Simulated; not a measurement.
# H4Y4C2, r2SCAN: a self-consistent calculation at fixed positions

Program: an electronic-structure code (development build), plane waves with its own PAW datasets. The cell is strained, with displaced atoms. It was generated, and needn't be a real material.

## Input

Lengths are in Å, energies in eV and positions fractional. Keys for the starting density, mixing and convergence are left out.

```yaml
crystal:
  lattice:
    - [5.665281, 3.342466, 0.086082]
    - [-1.800124, 3.189521, -0.010576]
    - [2.011866, 3.291735, 6.242676]
  atoms:
    - { symbol: H, position: [0.332742, 0.728874, 0.630009] }
    - { symbol: H, position: [0.87686, 0.229125, 0.605054] }
    - { symbol: H, position: [0.152156, 0.754996, 0.392122] }
    - { symbol: H, position: [0.644904, 0.326271, 0.407186] }
    - { symbol: "Y", position: [0.070553, 0.343683, 0.227854] }
    - { symbol: "Y", position: [0.58766, 0.864103, 0.226151] }
    - { symbol: "Y", position: [0.410026, 0.144295, 0.809924] }
    - { symbol: "Y", position: [0.956675, 0.677783, 0.765722] }
    - { symbol: C, position: [0.969758, 0.990857, 0.998967] }
    - { symbol: C, position: [0.476561, 0.548654, 0.999467] }
kpoints:
  mp_grid: { grid: [3, 5, 3], shift: [0.0, 0.0, 0.5] }
magnetization:
  spin_polarized: false
scf:
  occupations: { method: fermi_dirac }
  lower_state_search: "off"
hamiltonian:
  pseudopotentials: { kind: paw }
  xc: r2scan
basis:
  ecutwfc: 500
```

## Result

- Free energy: -16011.4967 eV per cell, -1601.1497 eV per atom (its zero depends on the PAW datasets)
- Energy extrapolated to zero smearing: -16011.4898 eV per cell
- Valence electrons: 56
- k-points at the start of the run: 23
- Spin: not polarised

Electrons near each atom are the smooth valence density's integral over a sphere (radii in Å: H 0.66, Y 1.40, C 1.06). The spheres may overlap, only waves up to 11 Å⁻¹ are summed, and the values aren't ionic charges.

| Atom | Electrons |
|---|---|
| H 1 | 0.68 |
| H 2 | 0.67 |
| H 3 | 0.67 |
| H 4 | 0.67 |
| Y 5 | 8.87 |
| Y 6 | 8.92 |
| Y 7 | 8.91 |
| Y 8 | 8.89 |
| C 9 | 3.73 |
| C 10 | 3.64 |

Long-wave Fourier components of the smooth valence density, as its integral over the cell times exp(-iG·r), in electrons:

| h k l | d, Å | Re | Im |
|---|---|---|---|
| 0 0 1 | 6.203 | 11.4 | -0.25 |
| 1 0 1 | 5.874 | 0.83 | -0.01 |
| 1 0 0 | 5.747 | 1.62 | -1.52 |
| 1 0 2 | 3.543 | -0.19 | -1.87 |
| 0 1 0 | 3.518 | 1.52 | 1.43 |
| 0 1 1 | 3.506 | 0.26 | 0.30 |
| 1 0 -1 | 3.460 | -3.57 | -1.59 |
| 2 0 1 | 3.287 | -11.2 | 3.91 |
| 1 1 1 | 3.226 | -10.5 | 2.45 |
| 1 -1 0 | 3.173 | -0.42 | 1.50 |
| 0 0 2 | 3.102 | -13.9 | 1.66 |
| 2 0 2 | 2.937 | -9.93 | 4.34 |
| 2 0 0 | 2.874 | 15.5 | 0.50 |
| 1 1 2 | 2.871 | 16.3 | -1.86 |

This state isn't known to be the ground state.
